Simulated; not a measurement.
# Cl2Cd, PBE: a self-consistent calculation at fixed positions

Program: an electronic-structure code (development build), plane waves with its own PAW datasets. The cell is a crystal's, with a point defect. It was generated, and needn't be a real material.

## Input

Lengths are in Å, energies in eV and positions fractional. Keys for the starting density, mixing and convergence are left out.

```yaml
crystal:
  lattice:
    - [3.950405, 0.01839, -0.075533]
    - [-1.959276, 3.40631, 0.094053]
    - [-2.084076, 1.227557, 6.043821]
  atoms:
    - { symbol: Cl, position: [0.019743, 0.002824, 0.008885] }
    - { symbol: Cd, position: [0.214534, 0.757829, 0.73474] }
    - { symbol: Cl, position: [0.715421, 0.248663, 0.284913] }
kpoints:
  mp_grid: { grid: [5, 5, 3], shift: [0.5, 0.0, 0.0] }
magnetization:
  spin_polarized: false
scf:
  occupations: { method: fermi_dirac }
  lower_state_search: "off"
hamiltonian:
  pseudopotentials: { kind: paw }
  xc: pbe
basis:
  ecutwfc: 420
```

## Result

- Free energy: -10413.9884 eV per cell, -3471.3295 eV per atom (its zero depends on the PAW datasets)
- Energy extrapolated to zero smearing: -10413.9849 eV per cell
- Valence electrons: 34
- k-points at the start of the run: 38
- Spin: not polarised

Electrons near each atom are the smooth valence density's integral over a sphere (radii in Å: Cl 1.28, Cd 1.40). The spheres may overlap, only waves up to 11 Å⁻¹ are summed, and the values aren't ionic charges.

| Atom | Electrons |
|---|---|
| Cl 1 | 6.09 |
| Cd 2 | 18.39 |
| Cl 3 | 6.09 |

Long-wave Fourier components of the smooth valence density, as its integral over the cell times exp(-iG·r), in electrons:

| h k l | d, Å | Re | Im |
|---|---|---|---|
| 0 0 1 | 5.981 | 2.86 | 11.4 |
| 1 -1 -1 | 3.374 | 3.19 | 10.3 |
| 1 0 0 | 3.362 | 6.28 | -10.5 |
| 0 1 0 | 3.334 | 4.72 | 10.2 |
| 0 1 1 | 3.227 | -14.0 | -0.03 |
| 1 0 -1 | 3.224 | -13.6 | -3.76 |
| 1 -1 0 | 3.131 | -13.3 | -4.72 |
| 0 0 2 | 2.991 | -12.9 | -1.17 |
| 1 -1 -2 | 2.778 | 18.2 | 2.81 |
| 1 0 1 | 2.705 | 17.7 | 3.45 |
| 0 1 -1 | 2.674 | 17.9 | -1.10 |
| 0 1 2 | 2.516 | 5.27 | -9.64 |
| 1 0 -2 | 2.502 | 3.67 | 9.66 |
| 1 -1 1 | 2.410 | 6.40 | -8.62 |

This state isn't known to be the ground state.
